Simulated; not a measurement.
# Si2LuPt2, PBEsol: a self-consistent calculation at fixed positions

Program: an electronic-structure code (development build), plane waves with its own PAW datasets. The cell is strained, with displaced atoms. It was generated, and needn't be a real material.

## Input

Lengths are in Å, energies in eV and positions fractional. Keys for the starting density, mixing and convergence are left out.

```yaml
crystal:
  lattice:
    - [-0.082663, 4.086591, 0.027799]
    - [3.991086, -0.082663, -0.014288]
    - [1.97155, 1.96823, -4.796605]
  atoms:
    - { symbol: Si, position: [0.38433, 0.350728, 0.269839] }
    - { symbol: Si, position: [0.620412, 0.616917, 0.743302] }
    - { symbol: Lu, position: [0.024958, 0.992536, 0.001372] }
    - { symbol: Pt, position: [0.767023, 0.260661, 0.492532] }
    - { symbol: Pt, position: [0.260312, 0.730883, 0.495682] }
kpoints:
  mp_grid: { grid: [5, 5, 4], shift: [0.0, 0.0, 0.5] }
magnetization:
  spin_polarized: false
scf:
  occupations: { method: fermi_dirac, width: 0.0298 }
  lower_state_search: "off"
hamiltonian:
  pseudopotentials: { kind: paw }
  xc: pbesol
basis:
  ecutwfc: 420
```

## Result

- Free energy: -40626.2067 eV per cell, -8125.2413 eV per atom (its zero depends on the PAW datasets)
- Energy extrapolated to zero smearing: -40626.2040 eV per cell
- Valence electrons: 69
- k-points at the start of the run: 50
- Spin: not polarised

Electrons near each atom are the smooth valence density's integral over a sphere (radii in Å: Si 1.40, Lu 1.40, Pt 1.40). The spheres may overlap, only waves up to 11 Å⁻¹ are summed, and the values aren't ionic charges.

| Atom | Electrons |
|---|---|
| Si 1 | 4.43 |
| Si 2 | 4.19 |
| Lu 3 | 22.89 |
| Pt 4 | 17.60 |
| Pt 5 | 17.61 |

Long-wave Fourier components of the smooth valence density, as its integral over the cell times exp(-iG·r), in electrons:

| h k l | d, Å | Re | Im |
|---|---|---|---|
| 0 0 1 | 4.803 | -8.47 | -1.26 |
| 1 0 0 | 3.777 | 16.9 | -3.04 |
| 1 0 1 | 3.740 | 16.5 | -3.04 |
| 0 1 1 | 3.692 | 18.9 | 0.72 |
| 0 1 0 | 3.675 | 14.3 | 0.59 |
| 1 -1 0 | 2.913 | -2.49 | -1.28 |
| 1 1 1 | 2.797 | -2.23 | -1.40 |
| 1 0 -1 | 2.537 | 15.5 | -2.18 |
| 1 -1 -1 | 2.507 | 32.6 | -5.61 |
| 0 1 2 | 2.505 | 14.8 | 0.34 |
| 1 0 2 | 2.503 | 15.9 | -2.73 |
| 0 1 -1 | 2.489 | 17.8 | 0.94 |
| 1 -1 1 | 2.475 | 32.0 | -4.46 |
| 1 1 0 | 2.422 | 31.7 | -2.63 |

This state isn't known to be the ground state.
